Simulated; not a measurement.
# Ba2O6MnW, r2SCAN with spin-orbit coupling: a self-consistent calculation at fixed positions

Program: an electronic-structure code (development build), plane waves with its own PAW datasets. The cell is strained, with displaced atoms. It was generated, and needn't be a real material. It carries a charge of +1 e.

## Input

Lengths are in Å, energies in eV and positions fractional. Keys for the starting density, mixing and convergence are left out.

```yaml
crystal:
  lattice:
    - [0.037333, 4.117854, 4.077018]
    - [4.182021, -0.058084, 4.172435]
    - [4.090396, 4.121647, 0.033541]
  atoms:
    - { symbol: Ba, position: [0.250944, 0.23567, 0.237797] }
    - { symbol: Ba, position: [0.752611, 0.746013, 0.733581] }
    - { symbol: O, position: [0.748844, 0.259484, 0.232274] }
    - { symbol: O, position: [0.266381, 0.758704, 0.247547] }
    - { symbol: O, position: [0.251811, 0.746178, 0.778179] }
    - { symbol: O, position: [0.737104, 0.228486, 0.747779] }
    - { symbol: O, position: [0.256505, 0.270316, 0.751331] }
    - { symbol: O, position: [0.754458, 0.758569, 0.247691] }
    - { symbol: Mn, position: [0.988529, 0.015496, 0.999211] }
    - { symbol: W, position: [0.511591, 0.493101, 0.508603] }
kpoints:
  mp_grid: { grid: [4, 4, 4], shift: [0.0, 0.0, 0.5] }
magnetization:
  noncollinear: true
  spin_orbit: true
scf:
  occupations: { method: fermi_dirac }
hamiltonian:
  pseudopotentials: { kind: paw_fr }
  xc: r2scan
total_charge: 1
basis:
  ecutwfc: 500
```

## Result

- Free energy: -29608.8326 eV per cell, -2960.8833 eV per atom (its zero depends on the PAW datasets)
- Energy extrapolated to zero smearing: -29608.7057 eV per cell
- Valence electrons: 84
- k-points at the start of the run: 32
- Spin: spinor wavefunctions, with every site's spin moment under 0.01 μB

Electrons near each atom are the smooth valence density's integral over a sphere (radii in Å: Ba 1.40, O 0.95, Mn 1.40, W 1.40). The spheres may overlap, only waves up to 11 Å⁻¹ are summed, and the values aren't ionic charges.

| Atom | Electrons |
|---|---|
| Ba 1 | 7.34 |
| Ba 2 | 7.34 |
| O 3 | 5.65 |
| O 4 | 5.61 |
| O 5 | 5.61 |
| O 6 | 5.69 |
| O 7 | 5.67 |
| O 8 | 5.63 |
| Mn 9 | 14.52 |
| W 10 | 12.44 |

Long-wave Fourier components of the smooth valence density, as the integral over the cell of the density times exp(-iG·r), in electrons:

| h k l | d, Å | Re | Im |
|---|---|---|---|
| 0 1 0 | 4.857 | 2.81 | -1.47 |
| 1 1 1 | 4.768 | 0.65 | 0.45 |
| 0 0 1 | 4.715 | 3.88 | 0.49 |
| 1 0 0 | 4.709 | 1.22 | 1.58 |
| 1 0 1 | 4.148 | 20.6 | -1.85 |
| 0 1 1 | 4.116 | 20.8 | -2.61 |
| 1 1 0 | 4.106 | 20.7 | 0.34 |
| 1 2 1 | 2.953 | 14.5 | 3.05 |
| 1 -1 0 | 2.941 | 14.5 | 1.26 |
| 0 1 -1 | 2.940 | 14.5 | 0.20 |
| 1 1 2 | 2.903 | 14.6 | -0.48 |
| 2 1 1 | 2.897 | 14.6 | 0.89 |
| 1 0 -1 | 2.863 | 14.1 | -0.22 |
| 1 -1 1 | 2.524 | 1.49 | 2.60 |

A later search on this cell and these settings reached a state 227 meV per atom lower, so the state above isn't the ground state.
